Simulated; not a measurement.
# Cs2MoCl6, PBEsol: a self-consistent calculation at fixed positions

Program: an electronic-structure code (development build), plane waves with its own PAW datasets. The cell is disordered. It was generated, and needn't be a real material.

## Input

Lengths are in Å, energies in eV and positions fractional. Keys for the starting density, mixing and convergence are left out.

```yaml
crystal:
  lattice:
    - [7.018322, 0.692637, -0.394858]
    - [0.493167, 6.795029, 0.508504]
    - [-0.735929, -0.817946, 6.068144]
  atoms:
    - { symbol: Cs, position: [0.341468, 0.077822, 0.623044] }
    - { symbol: Cs, position: [0.815274, 0.798745, 0.280738] }
    - { symbol: Mo, position: [0.262001, 0.408625, 0.130576] }
    - { symbol: Cl, position: [0.943532, 0.028645, 0.85766] }
    - { symbol: Cl, position: [0.892678, 0.291616, 0.16199] }
    - { symbol: Cl, position: [0.798613, 0.326954, 0.622695] }
    - { symbol: Cl, position: [0.196739, 0.585507, 0.691023] }
    - { symbol: Cl, position: [0.573614, 0.468187, 0.906806] }
    - { symbol: Cl, position: [0.493249, 0.578111, 0.509594] }
kpoints:
  mp_grid: { grid: [3, 3, 3], shift: [0.5, 0.0, 0.5] }
magnetization:
  spin_polarized: false
scf:
  occupations: { method: fermi_dirac, width: 0.0389 }
  lower_state_search: "off"
hamiltonian:
  pseudopotentials: { kind: paw }
  xc: pbesol
basis:
  ecutwfc: 420
```

## Result

- Free energy: -22432.8931 eV per cell, -2492.5437 eV per atom (its zero depends on the PAW datasets)
- Energy extrapolated to zero smearing: -22432.8430 eV per cell
- Valence electrons: 74
- k-points at the start of the run: 14
- Spin: not polarised

Electrons near each atom are the smooth valence density's integral over a sphere (radii in Å: Cs 1.40, Mo 1.40, Cl 1.28). The spheres may overlap, only waves up to 11 Å⁻¹ are summed, and the values aren't ionic charges.

| Atom | Electrons |
|---|---|
| Cs 1 | 6.67 |
| Cs 2 | 6.68 |
| Mo 3 | 11.99 |
| Cl 4 | 6.12 |
| Cl 5 | 6.09 |
| Cl 6 | 6.08 |
| Cl 7 | 6.12 |
| Cl 8 | 6.14 |
| Cl 9 | 6.12 |

Long-wave Fourier components of the smooth valence density, as the integral over the cell of the density times exp(-iG·r), in electrons:

| h k l | d, Å | Re | Im |
|---|---|---|---|
| 1 0 0 | 6.855 | 1.09 | -3.00 |
| 0 1 0 | 6.733 | -17.1 | -10.8 |
| 0 0 1 | 6.054 | 1.50 | 2.52 |
| 1 1 0 | 5.227 | 8.37 | 4.33 |
| 1 0 -1 | 5.002 | 4.18 | 2.00 |
| 0 1 -1 | 4.589 | -3.62 | -11.6 |
| 1 -1 0 | 4.468 | 10.7 | 9.94 |
| 0 1 1 | 4.420 | -3.26 | -2.72 |
| 1 1 -1 | 4.326 | -3.92 | -5.50 |
| 1 0 1 | 4.183 | 6.71 | -4.66 |
| 1 -1 -1 | 3.763 | -0.30 | 12.4 |
| 1 1 1 | 3.668 | 5.67 | 17.5 |
| 1 -1 1 | 3.448 | 14.1 | -0.69 |
| 2 0 0 | 3.427 | -8.56 | 11.1 |

This state isn't known to be the ground state.
